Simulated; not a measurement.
# Pt6Gd2, r2SCAN: a self-consistent calculation at fixed positions

Program: an electronic-structure code (development build), plane waves with its own PAW datasets. The cell is strained, with displaced atoms. It was generated, and needn't be a real material.

## Input

Lengths are in Å, energies in eV and positions fractional. Keys for the starting density, mixing and convergence are left out.

```yaml
crystal:
  lattice:
    - [8.121927, -0.01635, -0.060064]
    - [-0.008175, 4.092899, 0.036115]
    - [-0.030032, 0.036115, 4.123904]
  atoms:
    - { symbol: Pt, position: [0.978455, 0.544467, 0.560945] }
    - { symbol: Pt, position: [0.493459, 0.526015, 0.490338] }
    - { symbol: Pt, position: [0.250009, 0.07172, 0.518566] }
    - { symbol: Pt, position: [0.741542, 0.042566, 0.484068] }
    - { symbol: Pt, position: [0.231813, 0.502098, 0.995185] }
    - { symbol: Pt, position: [0.757347, 0.514828, 0.018281] }
    - { symbol: Gd, position: [0.003428, 0.033347, 0.021695] }
    - { symbol: Gd, position: [0.526859, 0.040588, 0.03521] }
kpoints:
  mp_grid: { grid: [3, 5, 5], shift: [0.5, 0.5, 0.0] }
magnetization:
  spin_polarized: false
scf:
  occupations: { method: fermi_dirac }
  lower_state_search: standard
hamiltonian:
  pseudopotentials: { kind: paw }
  xc: r2scan
basis:
  ecutwfc: 500
```

## Result

- Free energy: -93902.7625 eV per cell, -11737.8453 eV per atom (its zero depends on the PAW datasets)
- Energy extrapolated to zero smearing: -93902.4796 eV per cell
- Valence electrons: 144
- k-points at the start of the run: 38
- Spin: not polarised

Electrons near each atom are the smooth valence density's integral over a sphere (radii in Å: Pt 1.40, Gd 1.40). The spheres may overlap, only waves up to 11 Å⁻¹ are summed, and the values aren't ionic charges.

| Atom | Electrons |
|---|---|
| Pt 1 | 17.14 |
| Pt 2 | 17.06 |
| Pt 3 | 17.04 |
| Pt 4 | 17.21 |
| Pt 5 | 17.08 |
| Pt 6 | 17.20 |
| Gd 7 | 16.17 |
| Gd 8 | 16.20 |

Long-wave Fourier components of the smooth valence density, as the integral over the cell of the density times exp(-iG·r), in electrons:

| h k l | d, Å | Re | Im |
|---|---|---|---|
| 1 0 0 | 8.121 | 1.88 | 4.03 |
| 0 0 1 | 4.123 | -0.39 | -1.35 |
| 0 1 0 | 4.092 | -2.82 | -8.15 |
| 2 0 0 | 4.061 | -1.82 | -3.46 |
| 1 0 -1 | 3.698 | -0.26 | -5.92 |
| 1 -1 0 | 3.660 | 1.15 | -0.79 |
| 1 0 1 | 3.655 | 8.43 | 7.22 |
| 1 1 0 | 3.649 | -5.08 | 3.55 |
| 0 1 1 | 2.930 | -2.78 | -6.40 |
| 2 0 -1 | 2.914 | 1.52 | -7.97 |
| 2 -1 0 | 2.888 | 2.47 | -13.1 |
| 0 1 -1 | 2.879 | 0.23 | 5.09 |
| 2 1 0 | 2.877 | -1.98 | -0.71 |
| 2 0 1 | 2.872 | -1.95 | -7.09 |

This state isn't known to be the ground state. Spin polarisation was switched off, and a magnetic state may lie much lower.
